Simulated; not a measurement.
# LaCuGa3, PBE: a self-consistent calculation at fixed positions

Program: an electronic-structure code (development build), plane waves with its own PAW datasets. The cell is strained, with displaced atoms. It was generated, and needn't be a real material.

## Input

Lengths are in Å, energies in eV and positions fractional. Keys for the starting density, mixing and convergence are left out.

```yaml
crystal:
  lattice:
    - [-0.006816, 4.121586, -0.040529]
    - [4.282151, -0.006816, 0.001697]
    - [2.135598, 2.106811, -5.105038]
  atoms:
    - { symbol: La, position: [0.167462, 0.126321, 0.736803] }
    - { symbol: Cu, position: [0.528001, 0.514542, 0.946286] }
    - { symbol: Ga, position: [0.875462, 0.410202, 0.213266] }
    - { symbol: Ga, position: [0.334886, 0.86409, 0.264478] }
    - { symbol: Ga, position: [0.75091, 0.734978, 0.496258] }
kpoints:
  mp_grid: { grid: [5, 5, 4], shift: [0.5, 0.0, 0.5] }
magnetization:
  spin_polarized: false
scf:
  occupations: { method: fermi_dirac }
  lower_state_search: "off"
hamiltonian:
  pseudopotentials: { kind: paw }
  xc: pbe
basis:
  ecutwfc: 420
```

## Result

- Free energy: -24226.1509 eV per cell, -4845.2302 eV per atom (its zero depends on the PAW datasets)
- Energy extrapolated to zero smearing: -24226.1182 eV per cell
- Valence electrons: 69
- k-points at the start of the run: 50
- Spin: not polarised

Electrons near each atom are the smooth valence density's integral over a sphere (radii in Å: La 1.40, Cu 1.40, Ga 1.40). The spheres may overlap, only waves up to 11 Å⁻¹ are summed, and the values aren't ionic charges.

| Atom | Electrons |
|---|---|
| La 1 | 8.30 |
| Cu 2 | 18.80 |
| Ga 3 | 12.25 |
| Ga 4 | 12.31 |
| Ga 5 | 12.56 |

Long-wave Fourier components of the smooth valence density, as its integral over the cell times exp(-iG·r), in electrons:

| h k l | d, Å | Re | Im |
|---|---|---|---|
| 0 0 1 | 5.085 | 5.91 | -9.22 |
| 0 1 0 | 3.948 | -14.9 | 9.88 |
| 0 1 1 | 3.946 | -10.9 | -10.0 |
| 1 0 1 | 3.846 | -10.6 | -9.06 |
| 1 0 0 | 3.794 | -10.9 | 6.53 |
| 1 -1 0 | 2.974 | 9.44 | -6.77 |
| 1 1 1 | 2.965 | 9.34 | -0.84 |
| 0 1 -1 | 2.659 | -18.4 | -7.81 |
| 0 1 2 | 2.657 | -17.4 | 4.65 |
| 1 0 2 | 2.643 | -11.5 | 2.69 |
| 1 0 -1 | 2.593 | -11.5 | 0.58 |
| 1 -1 1 | 2.584 | 0.84 | 22.7 |
| 1 1 2 | 2.576 | 1.31 | 23.4 |
| 1 -1 -1 | 2.551 | 5.20 | -23.3 |

This state isn't known to be the ground state.
